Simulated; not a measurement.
# BSi2Ni6, PBE: a self-consistent calculation at fixed positions

Program: an electronic-structure code (development build), plane waves with its own PAW datasets. The cell is a slab in vacuum. It was generated, and needn't be a real material.

## Input

Lengths are in Å, energies in eV and positions fractional. Keys for the starting density, mixing and convergence are left out.

```yaml
crystal:
  lattice:
    - [6.105251, 0.0, 0.0]
    - [-0.114399, 2.863661, 0.0]
    - [0.0, 0.0, 21.21178695]
  atoms:
    - { symbol: B, position: [0.77877, 0.47381, 0.47603663] }
    - { symbol: Si, position: [0.325218, 0.934131, 0.58565948] }
    - { symbol: Si, position: [0.254219, 0.935586, 0.41159473] }
    - { symbol: Ni, position: [0.976859, 0.544648, 0.4007206] }
    - { symbol: Ni, position: [0.954129, 0.519354, 0.5992794] }
    - { symbol: Ni, position: [0.376747, 0.392835, 0.4979199] }
    - { symbol: Ni, position: [0.645236, 0.970863, 0.56743534] }
    - { symbol: Ni, position: [0.667815, 0.991997, 0.43229897] }
    - { symbol: Ni, position: [0.011516, 0.018535, 0.50904096] }
kpoints:
  mp_grid: { grid: [3, 6, 1], shift: [0.5, 0.5, 0.0] }
magnetization:
  spin_polarized: false
scf:
  occupations: { method: gaussian, width: 0.1851 }
  lower_state_search: "off"
hamiltonian:
  pseudopotentials: { kind: paw }
  xc: pbe
efield:
  axis: 3
  dipole_correction: true
basis:
  ecutwfc: 420
```

## Result

- Free energy: -36463.3293 eV per cell, -4051.4810 eV per atom (its zero depends on the PAW datasets)
- Energy extrapolated to zero smearing: -36463.2656 eV per cell
- Valence electrons: 119
- k-points at the start of the run: 9
- Spin: not polarised

Electrons near each atom are the smooth valence density's integral over a sphere (radii in Å: B 1.15, Si 1.40, Ni 1.38). The spheres may overlap, only waves up to 11 Å⁻¹ are summed, and the values aren't ionic charges.

| Atom | Electrons |
|---|---|
| B 1 | 3.28 |
| Si 2 | 3.73 |
| Si 3 | 3.72 |
| Ni 4 | 18.00 |
| Ni 5 | 17.44 |
| Ni 6 | 17.93 |
| Ni 7 | 17.86 |
| Ni 8 | 18.19 |
| Ni 9 | 17.96 |

Long-wave Fourier components of the smooth valence density, as its integral over the cell times exp(-iG·r), in electrons:

| h k l | d, Å | Re | Im |
|---|---|---|---|
| 0 0 1 | 21.212 | -107 | 0.26 |
| 0 0 2 | 10.606 | 75.2 | -0.61 |
| 0 0 3 | 7.071 | -35.5 | 1.08 |
| 1 0 0 | 6.100 | 17.8 | 18.9 |
| 1 0 1 | 5.863 | -14.1 | -16.6 |
| 1 0 -1 | 5.863 | -12.7 | -15.1 |
| 0 0 4 | 5.303 | 0.96 | -1.63 |
| 1 0 2 | 5.288 | 3.47 | 8.35 |
| 1 0 -2 | 5.288 | 1.54 | 6.47 |
| 1 0 3 | 4.619 | 9.08 | 3.97 |
| 1 0 -3 | 4.619 | 10.0 | 4.65 |
| 0 0 5 | 4.242 | 19.2 | 2.17 |
| 1 0 4 | 4.002 | -17.4 | -17.5 |
| 1 0 -4 | 4.002 | -16.2 | -15.5 |

This state isn't known to be the ground state.
